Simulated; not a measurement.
# Cl2B2N2H10, LDA: a self-consistent calculation at fixed positions

Program: an electronic-structure code (development build), plane waves with its own PAW datasets. The cell is a slab in vacuum. It was generated, and needn't be a real material.

## Input

Lengths are in Å, energies in eV and positions fractional. Keys for the starting density, mixing and convergence are left out.

```yaml
crystal:
  lattice:
    - [6.581994, 0.0, 0.0]
    - [3.440229, -8.698615, 0.0]
    - [0.0, 0.0, 14.149642]
  atoms:
    - { symbol: Cl, position: [0.150065, 0.09863, 0.084104] }
    - { symbol: Cl, position: [0.417491, 0.597758, 0.115224] }
    - { symbol: B, position: [0.752931, 0.885668, 0.173717] }
    - { symbol: B, position: [0.508997, 0.388772, 0.152584] }
    - { symbol: "N", position: [0.681735, 0.994601, 0.081523] }
    - { symbol: "N", position: [0.948617, 0.51117, 0.067184] }
    - { symbol: H, position: [0.919063, 0.829008, 0.168847] }
    - { symbol: H, position: [0.388675, 0.350717, 0.133142] }
    - { symbol: H, position: [0.636738, 0.813176, 0.167621] }
    - { symbol: H, position: [0.657619, 0.338781, 0.124568] }
    - { symbol: H, position: [0.722901, 0.935532, 0.031149] }
    - { symbol: H, position: [0.988283, 0.409282, 0.094823] }
    - { symbol: H, position: [0.528105, 0.072645, 0.08694] }
    - { symbol: H, position: [0.039231, 0.57171, 0.093627] }
    - { symbol: H, position: [0.787771, 0.078709, 0.093206] }
    - { symbol: H, position: [0.795357, 0.567526, 0.113647] }
kpoints:
  mp_grid: { grid: [3, 2, 1], shift: [0.5, 0.5, 0.0] }
magnetization:
  spin_polarized: false
scf:
  occupations: { method: fermi_dirac, width: 0.0495 }
  lower_state_search: "off"
hamiltonian:
  pseudopotentials: { kind: paw }
  xc: lda
basis:
  ecutwfc: 420
```

## Result

- Free energy: -3288.3397 eV per cell, -205.5212 eV per atom (its zero depends on the PAW datasets)
- Energy extrapolated to zero smearing: -3288.3381 eV per cell
- Valence electrons: 40
- k-points at the start of the run: 3
- Spin: not polarised

Electrons near each atom are the smooth valence density's integral over a sphere (radii in Å: Cl 1.28, B 1.15, N 1.02, H 0.66). The spheres may overlap, only waves up to 11 Å⁻¹ are summed, and the values aren't ionic charges.

| Atom | Electrons |
|---|---|
| Cl 1 | 6.11 |
| Cl 2 | 6.19 |
| B 3 | 3.33 |
| B 4 | 3.43 |
| N 5 | 5.54 |
| N 6 | 5.32 |
| H 7 | 0.92 |
| H 8 | 0.93 |
| H 9 | 0.76 |
| H 10 | 0.95 |
| H 11 | 1.22 |
| H 12 | 1.03 |
| H 13 | 0.94 |
| H 14 | 0.93 |
| H 15 | 0.61 |
| H 16 | 0.75 |

Long-wave Fourier components of the smooth valence density, as its integral over the cell times exp(-iG·r), in electrons:

| h k l | d, Å | Re | Im |
|---|---|---|---|
| 0 0 1 | 14.150 | 30.1 | -23.2 |
| 0 1 0 | 8.699 | -0.42 | 0.34 |
| 0 1 1 | 7.410 | 1.01 | 0.06 |
| 0 1 -1 | 7.410 | -1.18 | -1.45 |
| 0 0 2 | 7.075 | 8.58 | -31.4 |
| 1 1 0 | 6.191 | -2.74 | 1.71 |
| 1 0 0 | 6.121 | -0.88 | 3.61 |
| 1 1 1 | 5.671 | -0.84 | 0.45 |
| 1 1 -1 | 5.671 | -5.07 | 0.13 |
| 1 0 1 | 5.618 | 2.99 | 4.62 |
| 1 0 -1 | 5.618 | -1.71 | -0.01 |
| 0 1 2 | 5.489 | 0.98 | -1.17 |
| 0 1 -2 | 5.489 | 0.74 | -3.28 |
| 0 0 3 | 4.716 | -9.03 | -23.6 |

This state isn't known to be the ground state.
